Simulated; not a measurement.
# Pt4Dy2, r2SCAN: a self-consistent calculation at fixed positions

Program: an electronic-structure code (development build), plane waves with its own PAW datasets. The cell is strained, with displaced atoms. It was generated, and needn't be a real material.

## Input

Lengths are in Å, energies in eV and positions fractional. Keys for the starting density, mixing and convergence are left out.

```yaml
crystal:
  lattice:
    - [0.159904, 3.735687, 3.756714]
    - [3.71514, 0.137467, 3.779152]
    - [3.818949, 3.861934, 0.033657]
  atoms:
    - { symbol: Pt, position: [0.645425, 0.603885, 0.621736] }
    - { symbol: Pt, position: [0.12019, 0.628312, 0.618513] }
    - { symbol: Pt, position: [0.610242, 0.61782, 0.144295] }
    - { symbol: Pt, position: [0.622437, 0.146817, 0.620116] }
    - { symbol: Dy, position: [0.995624, 0.006046, 0.011506] }
    - { symbol: Dy, position: [0.222751, 0.267589, 0.224929] }
kpoints:
  mp_grid: { grid: [4, 4, 4], shift: [0.0, 0.0, 0.0] }
magnetization:
  spin_polarized: false
scf:
  occupations: { method: cold, width: 0.0465 }
hamiltonian:
  pseudopotentials: { kind: paw }
  xc: r2scan
basis:
  ecutwfc: 500
```

## Result

- Free energy: -71379.5201 eV per cell, -11896.5867 eV per atom (its zero depends on the PAW datasets)
- Energy extrapolated to zero smearing: -71379.5166 eV per cell
- Valence electrons: 112
- k-points at the start of the run: 36
- Spin: not polarised

Electrons near each atom are the smooth valence density's integral over a sphere (radii in Å: Pt 1.40, Dy 1.40). The spheres may overlap, only waves up to 11 Å⁻¹ are summed, and the values aren't ionic charges.

| Atom | Electrons |
|---|---|
| Pt 1 | 17.34 |
| Pt 2 | 17.46 |
| Pt 3 | 17.39 |
| Pt 4 | 17.47 |
| Dy 5 | 17.98 |
| Dy 6 | 18.03 |

Long-wave Fourier components of the smooth valence density, as its integral over the cell times exp(-iG·r), in electrons:

| h k l | d, Å | Re | Im |
|---|---|---|---|
| 1 1 1 | 4.426 | -8.22 | -5.46 |
| 0 0 1 | 4.373 | -4.03 | 1.30 |
| 0 1 0 | 4.211 | -8.75 | 0.82 |
| 1 0 0 | 4.177 | -0.91 | 5.17 |
| 1 1 0 | 3.751 | 3.29 | -1.01 |
| 1 0 1 | 3.723 | -0.60 | -5.28 |
| 0 1 1 | 3.680 | 4.46 | -2.23 |
| 1 1 2 | 2.715 | 22.3 | 3.37 |
| 1 2 1 | 2.647 | 23.0 | 1.36 |
| 2 1 1 | 2.645 | 21.9 | 4.29 |
| 0 1 -1 | 2.639 | 22.5 | -2.15 |
| 1 0 -1 | 2.607 | 22.6 | -2.14 |
| 1 -1 0 | 2.529 | 21.2 | 0.04 |
| 2 1 2 | 2.294 | 26.8 | -20.7 |

This state isn't known to be the ground state.
